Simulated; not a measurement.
# Sb2Sc4, a composed functional: a self-consistent calculation at fixed positions

Program: an electronic-structure code (development build), plane waves with its own PAW datasets. The cell is a known structure type with other elements put in, then strained and with its atoms displaced. It was generated, and needn't be a real material.

## Input

Lengths are in Å, energies in eV and positions fractional. Keys for the starting density, mixing and convergence are left out.

```yaml
crystal:
  lattice:
    - [5.17475, -0.066693, -0.046776]
    - [-2.645133, 4.447828, -0.020131]
    - [-0.058557, -0.062908, 6.626519]
  atoms:
    - { symbol: Sb, position: [0.339105, 0.680449, 0.245392] }
    - { symbol: Sb, position: [0.65783, 0.323986, 0.727821] }
    - { symbol: Sc, position: [0.306138, 0.658501, 0.746938] }
    - { symbol: Sc, position: [0.653704, 0.332437, 0.258585] }
    - { symbol: Sc, position: [0.996737, 0.021291, 0.992194] }
    - { symbol: Sc, position: [0.020124, 0.005939, 0.497444] }
kpoints:
  mp_grid: { grid: [4, 4, 3], shift: [0.0, 0.5, 0.5] }
magnetization:
  spin_polarized: false
scf:
  occupations: { method: gaussian, width: 0.024 }
  lower_state_search: "off"
hamiltonian:
  pseudopotentials: { kind: paw }
  xc: { exchange: r2scan, correlation: pbe }
basis:
  ecutwfc: 500
```

## Result

- Free energy: -21562.8662 eV per cell, -3593.8110 eV per atom (its zero depends on the PAW datasets)
- Energy extrapolated to zero smearing: -21562.8651 eV per cell
- Valence electrons: 74
- k-points at the start of the run: 24
- Spin: not polarised

Electrons near each atom are the smooth valence density's integral over a sphere (radii in Å: Sb 1.40, Sc 1.40). The spheres may overlap, only waves up to 11 Å⁻¹ are summed, and the values aren't ionic charges.

| Atom | Electrons |
|---|---|
| Sb 1 | 13.16 |
| Sb 2 | 13.17 |
| Sc 3 | 9.45 |
| Sc 4 | 9.45 |
| Sc 5 | 9.36 |
| Sc 6 | 9.39 |

Long-wave Fourier components of the smooth valence density, as the integral over the cell of the density times exp(-iG·r), in electrons:

| h k l | d, Å | Re | Im |
|---|---|---|---|
| 0 0 1 | 6.625 | -2.18 | 0.22 |
| 1 -1 0 | 4.515 | -4.26 | -0.61 |
| 0 1 0 | 4.413 | -2.22 | -1.55 |
| 1 0 0 | 4.412 | -3.56 | -2.00 |
| 1 -1 -1 | 3.741 | -4.32 | 4.14 |
| 1 -1 1 | 3.721 | 5.82 | 3.06 |
| 1 0 -1 | 3.716 | 5.47 | -2.39 |
| 0 1 -1 | 3.706 | -5.43 | 1.44 |
| 0 1 1 | 3.640 | 6.81 | 0.73 |
| 1 0 1 | 3.630 | -3.53 | 1.23 |
| 0 0 2 | 3.312 | -19.1 | -1.84 |
| 1 0 -2 | 2.682 | 24.1 | -1.47 |
| 1 -1 -2 | 2.678 | 26.1 | -1.12 |
| 0 1 -2 | 2.675 | 24.6 | -2.89 |

This state isn't known to be the ground state.
